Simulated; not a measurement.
# Fe2F4, PBE: a self-consistent calculation at fixed positions

Program: an electronic-structure code (development build), plane waves with its own PAW datasets. The cell is a known structure type with other elements put in, at an estimated volume. It was generated, and needn't be a real material.

## Input

Lengths are in Å, energies in eV and positions fractional. Keys for the starting density, mixing and convergence are left out.

```yaml
crystal:
  lattice:
    - [4.96634559, 0.0, 0.0]
    - [0.0, 4.96634559, 0.0]
    - [0.0, 0.0, 3.2646356]
  atoms:
    - { symbol: Fe, position: [0.0, 0.0, 0.0], spin: 4.0 }
    - { symbol: Fe, position: [0.5, 0.5, 0.5], spin: -4.0 }
    - { symbol: F, position: [0.304, 0.304, 0.0] }
    - { symbol: F, position: [0.696, 0.696, 0.0] }
    - { symbol: F, position: [0.804, 0.196, 0.5] }
    - { symbol: F, position: [0.196, 0.804, 0.5] }
kpoints:
  mp_grid: { grid: [4, 4, 6], shift: [0.0, 0.0, 0.0] }
magnetization:
  spin_polarized: true
scf:
  occupations: { method: fermi_dirac, width: 0.0227 }
hamiltonian:
  pseudopotentials: { kind: paw }
  xc: pbe
basis:
  ecutwfc: 420
```

## Result

- Free energy: -12194.5902 eV per cell, -2032.4317 eV per atom (its zero depends on the PAW datasets)
- Energy extrapolated to zero smearing: -12194.5899 eV per cell
- Valence electrons: 60
- k-points at the start of the run: 28
- Spin: collinear
- Total spin moment of the cell: about 0.0 μB

Electrons near each atom are the smooth valence density's integral over a sphere (radii in Å: Fe 1.40, F 0.96). The spheres may overlap, only waves up to 11 Å⁻¹ are summed, and the values aren't ionic charges. The spin moments are the program's own, from other spheres that don't overlap.

| Atom | Electrons | Spin moment, μB |
|---|---|---|
| Fe 1 | 15.10 | 3.42 |
| Fe 2 | 15.10 | -3.42 |
| F 3 | 6.70 | -0.02 |
| F 4 | 6.70 | -0.02 |
| F 5 | 6.70 | 0.02 |
| F 6 | 6.70 | 0.02 |

Long-wave Fourier components of the smooth valence density, as its integral over the cell times exp(-iG·r), in electrons:

| h k l | d, Å | Re | Im |
|---|---|---|---|
| 1 1 0 | 3.512 | 26.9 | 0.00 |
| 1 -1 0 | 3.512 | 26.9 | 0.00 |
| 0 1 1 | 2.728 | 14.5 | 0.00 |
| 0 1 -1 | 2.728 | 14.5 | 0.00 |
| 1 0 1 | 2.728 | 14.5 | 0.00 |
| 1 0 -1 | 2.728 | 14.5 | 0.00 |
| 0 2 0 | 2.483 | 5.14 | 0.00 |
| 2 0 0 | 2.483 | 5.14 | 0.00 |
| 1 1 1 | 2.391 | -16.7 | 0.00 |
| 1 1 -1 | 2.391 | -16.7 | 0.00 |
| 1 -1 1 | 2.391 | 16.7 | 0.00 |
| 1 -1 -1 | 2.391 | 16.7 | 0.00 |
| 1 2 0 | 2.221 | 10.7 | 0.00 |
| 1 -2 0 | 2.221 | -10.7 | 0.00 |

This state isn't known to be the ground state.
